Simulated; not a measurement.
# K2Cu2S8Ho4, r2SCAN: a self-consistent calculation at fixed positions

Program: an electronic-structure code (development build), plane waves with its own PAW datasets. The cell matches entry 1533263 of the Crystallography Open Database, at 0.982 times its volume per atom.

## Input

Lengths are in Å, energies in eV and positions fractional. Keys for the starting density, mixing and convergence are left out.

```yaml
crystal:
  lattice:
    - [3.913723, 0.0, 0.0]
    - [1.956862, -6.625739, 0.0]
    - [0.0, 0.0, -13.565249]
  atoms:
    - { symbol: K, position: [0.10995, 0.7801, 0.75] }
    - { symbol: K, position: [0.89005, 0.2199, 0.25] }
    - { symbol: Cu, position: [0.8373, 0.3254, 0.75] }
    - { symbol: Cu, position: [0.1627, 0.6746, 0.25] }
    - { symbol: S, position: [0.26409, 0.47182, 0.38983] }
    - { symbol: S, position: [0.73591, 0.52818, 0.88983] }
    - { symbol: S, position: [0.73591, 0.52818, 0.61017] }
    - { symbol: S, position: [0.26409, 0.47182, 0.11017] }
    - { symbol: Ho, position: [0.3659, 0.2682, 0.93681] }
    - { symbol: Ho, position: [0.6341, 0.7318, 0.43681] }
    - { symbol: Ho, position: [0.6341, 0.7318, 0.06319] }
    - { symbol: Ho, position: [0.3659, 0.2682, 0.56319] }
    - { symbol: S, position: [0.43255, 0.1349, 0.75] }
    - { symbol: S, position: [0.56745, 0.8651, 0.25] }
    - { symbol: S, position: [0.0, 0.0, 0.0] }
    - { symbol: S, position: [0.0, 0.0, 0.5] }
kpoints:
  mp_grid: { grid: [5, 3, 2], shift: [0.5, 0.0, 0.5] }
magnetization:
  spin_polarized: false
scf:
  occupations: { method: fermi_dirac }
hamiltonian:
  pseudopotentials: { kind: paw }
  xc: r2scan
total_charge: 2
basis:
  ecutwfc: 500
```

## Result

- Free energy: -68950.9236 eV per cell, -4309.4327 eV per atom (its zero depends on the PAW datasets)
- Energy extrapolated to zero smearing: -68950.2718 eV per cell
- Valence electrons: 186
- k-points at the start of the run: 15 (the crystal's symmetry wasn't imposed)
- Spin: not polarised

Electrons near each atom are the smooth valence density's integral over a sphere (radii in Å: K 1.40, Cu 1.40, S 1.32, Ho 1.40). The spheres may overlap, only waves up to 11 Å⁻¹ are summed, and the values aren't ionic charges.

| Atom | Electrons |
|---|---|
| K 1 | 7.83 |
| K 2 | 7.83 |
| Cu 3 | 18.66 |
| Cu 4 | 18.66 |
| S 5 | 5.40 |
| S 6 | 5.40 |
| S 7 | 5.40 |
| S 8 | 5.40 |
| Ho 9 | 18.82 |
| Ho 10 | 18.82 |
| Ho 11 | 18.82 |
| Ho 12 | 18.82 |
| S 13 | 5.40 |
| S 14 | 5.40 |
| S 15 | 5.31 |
| S 16 | 5.31 |

Long-wave Fourier components of the smooth valence density, as its integral over the cell times exp(-iG·r), in electrons:

| h k l | d, Å | Re | Im |
|---|---|---|---|
| 0 0 2 | 6.783 | 5.25 | 0.00 |
| 0 1 0 | 6.626 | -25.0 | 0.00 |
| 0 1 1 | 5.954 | 49.6 | 0.00 |
| 0 1 -1 | 5.954 | -49.6 | 0.00 |
| 0 1 2 | 4.740 | 7.12 | 0.00 |
| 0 1 -2 | 4.740 | 7.12 | 0.00 |
| 1 1 0 | 3.753 | -15.6 | 0.00 |
| 1 0 0 | 3.753 | -15.6 | 0.00 |
| 0 1 3 | 3.735 | 32.6 | 0.00 |
| 0 1 -3 | 3.735 | -32.6 | 0.00 |
| 1 1 1 | 3.618 | 7.68 | 0.00 |
| 1 1 -1 | 3.618 | -7.68 | 0.00 |
| 1 0 1 | 3.618 | -7.68 | 0.00 |
| 1 0 -1 | 3.618 | 7.68 | 0.00 |

This state isn't known to be the ground state.
